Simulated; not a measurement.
# Rb2NaFeF6, PBE +U: a self-consistent calculation at fixed positions

Program: an electronic-structure code (development build), plane waves with its own PAW datasets. The cell is a known structure type with other elements put in, at an estimated volume. It was generated, and needn't be a real material.

## Input

Lengths are in Å, energies in eV and positions fractional. Keys for the starting density, mixing and convergence are left out.

```yaml
crystal:
  lattice:
    - [0.0, 4.22619145, 4.22619145]
    - [4.22619145, 0.0, 4.22619145]
    - [4.22619145, 4.22619145, 0.0]
  atoms:
    - { symbol: Rb, position: [0.25, 0.25, 0.25] }
    - { symbol: Rb, position: [0.75, 0.75, 0.75] }
    - { symbol: Na, position: [0.5, 0.5, 0.5] }
    - { symbol: Fe, position: [0.0, 0.0, 0.0], spin: 4.0 }
    - { symbol: F, position: [0.77, 0.23, 0.23] }
    - { symbol: F, position: [0.23, 0.77, 0.23] }
    - { symbol: F, position: [0.23, 0.77, 0.77] }
    - { symbol: F, position: [0.77, 0.23, 0.77] }
    - { symbol: F, position: [0.23, 0.23, 0.77] }
    - { symbol: F, position: [0.77, 0.77, 0.23] }
kpoints:
  mp_grid: { grid: [4, 4, 4], shift: [0.0, 0.0, 0.0] }
magnetization:
  spin_polarized: true
scf:
  occupations: { method: tetrahedron }
hamiltonian:
  pseudopotentials: { kind: paw }
  xc: pbe
  hubbard:
    projectors: all-electron-ortho-atomic
    sites:
      - { species: Fe, l: d, u_eff: 4.41 }
      - { species: F, l: p, u_eff: 0.0 }
    v: [{ species: [Fe, F], l: [d, p], v: 0.77, r_cut: 2.333 }]
basis:
  ecutwfc: 420
```

## Result

- Free energy: -17360.2949 eV per cell, -1736.0295 eV per atom (its zero depends on the PAW datasets)
- Valence electrons: 85
- k-points at the start of the run: 8
- Spin: collinear
- Total spin moment of the cell: about 5.0 μB

Electrons near each atom are the smooth valence density's integral over a sphere (radii in Å: Rb 1.40, Na 1.40, Fe 1.40, F 0.96). The spheres may overlap, only waves up to 11 Å⁻¹ are summed, and the values aren't ionic charges. The spin moments are the program's own, from other spheres that don't overlap.

| Atom | Electrons | Spin moment, μB |
|---|---|---|
| Rb 1 | 7.47 | 0.00 |
| Rb 2 | 7.47 | 0.00 |
| Na 3 | 8.46 | 0.01 |
| Fe 4 | 15.97 | 3.98 |
| F 5 | 6.72 | 0.10 |
| F 6 | 6.72 | 0.10 |
| F 7 | 6.72 | 0.10 |
| F 8 | 6.72 | 0.10 |
| F 9 | 6.72 | 0.10 |
| F 10 | 6.72 | 0.10 |

Long-wave Fourier components of the smooth valence density, as its integral over the cell times exp(-iG·r), in electrons:

| h k l | d, Å | Re | Im |
|---|---|---|---|
| 0 0 1 | 4.880 | 10.6 | 0.00 |
| 0 1 0 | 4.880 | 10.6 | 0.00 |
| 1 0 0 | 4.880 | 10.6 | 0.00 |
| 1 1 1 | 4.880 | 10.6 | 0.00 |
| 0 1 1 | 4.226 | 21.6 | 0.00 |
| 1 0 1 | 4.226 | 21.6 | 0.00 |
| 1 1 0 | 4.226 | 21.6 | 0.00 |
| 0 1 -1 | 2.988 | 15.7 | 0.00 |
| 1 0 -1 | 2.988 | 15.7 | 0.00 |
| 1 1 2 | 2.988 | 15.7 | 0.00 |
| 1 2 1 | 2.988 | 15.7 | 0.00 |
| 1 -1 0 | 2.988 | 15.7 | 0.00 |
| 2 1 1 | 2.988 | 15.7 | 0.00 |
| 0 1 2 | 2.549 | 2.69 | 0.00 |

This state isn't known to be the ground state.
